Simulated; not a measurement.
# HLu3, BLYP: a self-consistent calculation at fixed positions

Program: an electronic-structure code (development build), plane waves with its own PAW datasets. The cell is a known structure type with other elements put in, then strained and with its atoms displaced. It was generated, and needn't be a real material.

## Input

Lengths are in Å, energies in eV and positions fractional. Keys for the starting density, mixing and convergence are left out.

```yaml
crystal:
  lattice:
    - [4.462843, 0.161792, -0.068339]
    - [0.161792, 4.351452, -0.028206]
    - [-0.068339, -0.028206, 4.348276]
  atoms:
    - { symbol: H, position: [0.971511, 0.986079, 0.962133] }
    - { symbol: Lu, position: [0.019098, 0.493955, 0.513971] }
    - { symbol: Lu, position: [0.496993, 0.010612, 0.514999] }
    - { symbol: Lu, position: [0.522339, 0.443462, 0.971078] }
kpoints:
  mp_grid: { grid: [4, 4, 4], shift: [0.5, 0.0, 0.5] }
magnetization:
  spin_polarized: false
scf:
  occupations: { method: fermi_dirac }
  lower_state_search: "off"
hamiltonian:
  pseudopotentials: { kind: paw }
  xc: blyp
basis:
  ecutwfc: 420
```

## Result

- Free energy: -44280.2430 eV per cell, -11070.0607 eV per atom (its zero depends on the PAW datasets)
- Energy extrapolated to zero smearing: -44280.1680 eV per cell
- Valence electrons: 76
- k-points at the start of the run: 32
- Spin: not polarised

Electrons near each atom are the smooth valence density's integral over a sphere (radii in Å: H 0.66, Lu 1.40). The spheres may overlap, only waves up to 11 Å⁻¹ are summed, and the values aren't ionic charges.

| Atom | Electrons |
|---|---|
| H 1 | 0.52 |
| Lu 2 | 23.13 |
| Lu 3 | 23.19 |
| Lu 4 | 23.18 |

Long-wave Fourier components of the smooth valence density, as its integral over the cell times exp(-iG·r), in electrons:

| h k l | d, Å | Re | Im |
|---|---|---|---|
| 1 0 0 | 4.452 | -19.8 | 0.18 |
| 0 0 1 | 4.346 | -19.9 | 7.65 |
| 0 1 0 | 4.343 | -18.4 | -9.23 |
| 1 1 0 | 3.229 | -17.5 | 6.34 |
| 1 0 -1 | 3.158 | -16.1 | 8.12 |
| 0 1 -1 | 3.090 | -16.6 | -1.40 |
| 1 0 1 | 3.064 | -16.3 | 1.83 |
| 0 1 1 | 3.055 | -13.9 | -6.70 |
| 1 -1 0 | 3.001 | -18.1 | -6.85 |
| 1 1 -1 | 2.630 | 48.0 | 1.36 |
| 1 1 1 | 2.555 | 45.3 | 1.44 |
| 1 -1 -1 | 2.484 | 42.4 | -7.96 |
| 1 -1 1 | 2.455 | 44.4 | -8.21 |
| 2 0 0 | 2.226 | 41.1 | -6.42 |

This state isn't known to be the ground state.
